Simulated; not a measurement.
# TlNd3, PBE +U: a self-consistent calculation at fixed positions

Program: an electronic-structure code (development build), plane waves with its own PAW datasets. The cell is a known structure type with other elements put in, then strained and with its atoms displaced. It was generated, and needn't be a real material.

## Input

Lengths are in Å, energies in eV and positions fractional. Keys for the starting density, mixing and convergence are left out.

```yaml
crystal:
  lattice:
    - [4.959153, -0.005499, 0.004136]
    - [-0.005499, 5.071865, 0.050984]
    - [0.004136, 0.050984, 5.424346]
  atoms:
    - { symbol: Tl, position: [0.018556, 0.004504, 0.002395], spin: 0.0 }
    - { symbol: Nd, position: [0.996269, 0.501736, 0.490954], spin: 3.0 }
    - { symbol: Nd, position: [0.509477, 0.005597, 0.506077], spin: 3.0 }
    - { symbol: Nd, position: [0.503513, 0.504484, 0.994242], spin: 3.0 }
kpoints:
  mp_grid: { grid: [4, 4, 4], shift: [0.0, 0.5, 0.5] }
magnetization:
  spin_polarized: true
scf:
  occupations: { method: fermi_dirac }
hamiltonian:
  pseudopotentials: { kind: paw }
  xc: pbe
  hubbard: { projectors: atomic, sites: [{ species: Nd, l: f, u_eff: 3.2 }] }
basis:
  ecutwfc: 420
```

## Result

- Free energy: -33436.2320 eV per cell, -8359.0580 eV per atom (its zero depends on the PAW datasets)
- Energy extrapolated to zero smearing: -33436.1177 eV per cell
- Valence electrons: 55
- k-points at the start of the run: 32
- Spin: collinear
- Total spin moment of the cell: about 11.7 μB

Electrons near each atom are the smooth valence density's integral over a sphere (radii in Å: Tl 1.40, Nd 1.40). The spheres may overlap, only waves up to 11 Å⁻¹ are summed, and the values aren't ionic charges. The spin moments are the program's own, from other spheres that don't overlap.

| Atom | Electrons | Spin moment, μB |
|---|---|---|
| Tl 1 | 11.32 | -0.05 |
| Nd 2 | 11.57 | 3.68 |
| Nd 3 | 11.56 | 3.67 |
| Nd 4 | 11.52 | 3.58 |

Long-wave Fourier components of the smooth valence density, as its integral over the cell times exp(-iG·r), in electrons:

| h k l | d, Å | Re | Im |
|---|---|---|---|
| 0 0 1 | 5.424 | -0.13 | 0.03 |
| 0 1 0 | 5.071 | -0.08 | -0.25 |
| 1 0 0 | 4.959 | -0.10 | -0.11 |
| 0 1 1 | 3.741 | 0.33 | 0.55 |
| 0 1 -1 | 3.669 | 0.34 | -0.16 |
| 1 0 1 | 3.663 | 0.25 | -2.65 |
| 1 0 -1 | 3.657 | 0.31 | -0.29 |
| 1 -1 0 | 3.550 | 0.29 | -0.75 |
| 1 1 0 | 3.542 | 0.26 | -0.93 |
| 1 -1 -1 | 2.987 | 26.3 | -0.76 |
| 1 1 1 | 2.986 | 26.2 | -1.59 |
| 1 -1 1 | 2.953 | 25.9 | -0.24 |
| 1 1 -1 | 2.946 | 25.8 | -2.07 |
| 0 0 2 | 2.712 | 23.3 | 0.44 |

This state isn't known to be the ground state. An open f shell has many self-consistent states, and a run often ends in a higher one.
